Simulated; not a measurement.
# V2Cl2O2, r2SCAN: a self-consistent calculation at fixed positions

Program: an electronic-structure code (development build), plane waves with its own PAW datasets. The cell is strained, with displaced atoms. It was generated, and needn't be a real material.

## Input

Lengths are in Å, energies in eV and positions fractional. Keys for the starting density, mixing and convergence are left out.

```yaml
crystal:
  lattice:
    - [3.771875, -0.055516, 0.011848]
    - [-0.048466, 3.300938, -0.023814]
    - [0.024792, -0.057082, 8.012276]
  atoms:
    - { symbol: V, position: [0.026103, 0.479448, 0.126371] }
    - { symbol: V, position: [0.487294, 0.980292, 0.894362] }
    - { symbol: Cl, position: [0.9803, 0.047292, 0.32737] }
    - { symbol: Cl, position: [0.471966, 0.511051, 0.688614] }
    - { symbol: O, position: [0.989099, 0.008111, 0.937091] }
    - { symbol: O, position: [0.526161, 0.475255, 0.055372] }
kpoints:
  mp_grid: { grid: [5, 6, 3], shift: [0.5, 0.0, 0.5] }
magnetization:
  spin_polarized: true
scf:
  occupations: { method: gaussian, width: 0.0304 }
hamiltonian:
  pseudopotentials: { kind: paw }
  xc: r2scan
basis:
  ecutwfc: 500
```

## Result

- Free energy: -9145.8938 eV per cell, -1524.3156 eV per atom (its zero depends on the PAW datasets)
- Energy extrapolated to zero smearing: -9145.8932 eV per cell
- Valence electrons: 52
- k-points at the start of the run: 46
- Spin: collinear
- Total spin moment of the cell: about 4.0 μB

Electrons near each atom are the smooth valence density's integral over a sphere (radii in Å: V 1.40, Cl 1.28, O 0.95). The spheres may overlap, only waves up to 11 Å⁻¹ are summed, and the values aren't ionic charges. The spin moments are the program's own, from other spheres that don't overlap.

| Atom | Electrons | Spin moment, μB |
|---|---|---|
| V 1 | 12.53 | 1.62 |
| V 2 | 12.73 | 1.40 |
| Cl 3 | 6.33 | 0.00 |
| Cl 4 | 6.31 | -0.01 |
| O 5 | 5.78 | -0.01 |
| O 6 | 5.80 | 0.00 |

Long-wave Fourier components of the smooth valence density, as its integral over the cell times exp(-iG·r), in electrons:

| h k l | d, Å | Re | Im |
|---|---|---|---|
| 0 0 1 | 8.011 | 23.2 | -0.61 |
| 0 0 2 | 4.006 | 3.60 | 0.64 |
| 1 0 0 | 3.771 | 0.03 | -1.36 |
| 1 0 1 | 3.419 | -0.57 | -16.2 |
| 1 0 -1 | 3.404 | -1.88 | 15.1 |
| 0 1 0 | 3.300 | -0.14 | -1.94 |
| 0 1 -1 | 3.066 | 3.16 | -8.29 |
| 0 1 1 | 3.036 | -2.31 | 7.41 |
| 1 0 2 | 2.754 | -2.90 | -4.20 |
| 1 0 -2 | 2.737 | -0.74 | 5.78 |
| 0 0 3 | 2.671 | 0.53 | 1.09 |
| 0 1 -2 | 2.565 | 3.38 | -23.7 |
| 0 1 2 | 2.529 | 0.81 | 23.3 |
| 1 -1 0 | 2.520 | -1.55 | 3.37 |

This state isn't known to be the ground state.
